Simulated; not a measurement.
# Zn, a composed functional: a self-consistent calculation at fixed positions

Program: an electronic-structure code (development build), plane waves with its own PAW datasets. The system is an isolated atom, molecule or cluster in a periodic box.

## Input

Lengths are in Å, energies in eV and positions fractional. Keys for the starting density, mixing and convergence are left out.

```yaml
crystal:
  lattice:
    - [8.958517, 0.0, 0.0]
    - [0.0, 8.79927, 0.0]
    - [0.0, 0.0, 10.458229]
  atoms:
    - { symbol: Zn, position: [0.049003, 0.803606, 0.372865] }
kpoints:
  mp_grid: { grid: [1, 1, 1], shift: [0.0, 0.0, 0.0] }
magnetization:
  spin_polarized: false
scf:
  occupations: { method: fermi_dirac }
  lower_state_search: "off"
hamiltonian:
  pseudopotentials: { kind: paw }
  xc: { exchange: r2scan, correlation: pbesol }
basis:
  ecutwfc: 500
```

## Result

- Free energy: -3328.9209 eV per cell, -3328.9209 eV per atom (its zero depends on the PAW datasets)
- Energy extrapolated to zero smearing: -3328.9209 eV per cell
- Valence electrons: 12
- k-points at the start of the run: 1
- Spin: not polarised

Electrons near each atom are the smooth valence density's integral over a sphere (radii in Å: Zn 1.40). The spheres may overlap, only waves up to 11 Å⁻¹ are summed, and the values aren't ionic charges.

| Atom | Electrons |
|---|---|
| Zn 1 | 10.82 |

Long-wave Fourier components of the smooth valence density, as its integral over the cell times exp(-iG·r), in electrons:

| h k l | d, Å | Re | Im |
|---|---|---|---|
| 0 0 1 | 10.458 | -8.06 | -8.28 |
| 1 0 0 | 8.959 | 10.9 | -3.46 |
| 0 1 0 | 8.799 | 3.76 | 10.7 |
| 1 0 1 | 6.804 | -9.72 | -5.20 |
| 1 0 -1 | 6.804 | -4.93 | 9.85 |
| 0 1 1 | 6.733 | 4.90 | -9.85 |
| 0 1 -1 | 6.733 | -9.97 | -4.64 |
| 1 1 0 | 6.278 | 6.53 | 8.69 |
| 1 -1 0 | 6.278 | 0.31 | -10.9 |
| 1 1 1 | 5.382 | 1.62 | -10.4 |
| 1 1 -1 | 5.382 | -10.4 | -1.34 |
| 1 -1 1 | 5.382 | -7.75 | 7.12 |
| 1 -1 -1 | 5.382 | 7.33 | 7.56 |
| 0 0 2 | 5.229 | -0.28 | 10.4 |

This state isn't known to be the ground state.
